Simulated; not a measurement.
# PdSnHf, BLYP: a self-consistent calculation at fixed positions

Program: an electronic-structure code (development build), plane waves with its own PAW datasets. The cell is a known structure type with other elements put in, at an estimated volume. It was generated, and needn't be a real material.

## Input

Lengths are in Å, energies in eV and positions fractional. Keys for the starting density, mixing and convergence are left out.

```yaml
crystal:
  lattice:
    - [0.0, 3.15950666, 3.15950666]
    - [3.15950666, 0.0, 3.15950666]
    - [3.15950666, 3.15950666, 0.0]
  atoms:
    - { symbol: Pd, position: [0.5, 0.5, 0.5] }
    - { symbol: Sn, position: [0.0, 0.0, 0.0] }
    - { symbol: Hf, position: [0.25, 0.25, 0.25] }
kpoints:
  mp_grid: { grid: [5, 5, 5], shift: [0.0, 0.0, 0.0] }
magnetization:
  spin_polarized: false
scf:
  occupations: { method: gaussian, width: 0.2559 }
  lower_state_search: "off"
hamiltonian:
  pseudopotentials: { kind: paw }
  xc: blyp
basis:
  ecutwfc: 420
```

## Result

- Free energy: -28773.1537 eV per cell, -9591.0512 eV per atom (its zero depends on the PAW datasets)
- Energy extrapolated to zero smearing: -28773.1265 eV per cell
- Valence electrons: 58
- k-points at the start of the run: 10
- Spin: not polarised

Electrons near each atom are the smooth valence density's integral over a sphere (radii in Å: Pd 1.40, Sn 1.40, Hf 1.40). The spheres may overlap, only waves up to 11 Å⁻¹ are summed, and the values aren't ionic charges.

| Atom | Electrons |
|---|---|
| Pd 1 | 17.42 |
| Sn 2 | 12.60 |
| Hf 3 | 24.22 |

Long-wave Fourier components of the smooth valence density, as its integral over the cell times exp(-iG·r), in electrons:

| h k l | d, Å | Re | Im |
|---|---|---|---|
| 0 0 1 | 3.648 | -3.79 | -19.4 |
| 0 1 0 | 3.648 | -3.79 | -19.4 |
| 1 0 0 | 3.648 | -3.79 | -19.4 |
| 1 1 1 | 3.648 | -3.79 | 19.4 |
| 0 1 1 | 3.159 | 2.70 | 0.00 |
| 1 0 1 | 3.159 | 2.70 | 0.00 |
| 1 1 0 | 3.159 | 2.70 | 0.00 |
| 0 1 -1 | 2.234 | 28.3 | 0.00 |
| 1 0 -1 | 2.234 | 28.3 | 0.00 |
| 1 1 2 | 2.234 | 28.3 | 0.00 |
| 1 2 1 | 2.234 | 28.3 | 0.00 |
| 1 -1 0 | 2.234 | 28.3 | 0.00 |
| 2 1 1 | 2.234 | 28.3 | 0.00 |
| 0 1 2 | 1.905 | -1.99 | 11.4 |

This state isn't known to be the ground state.
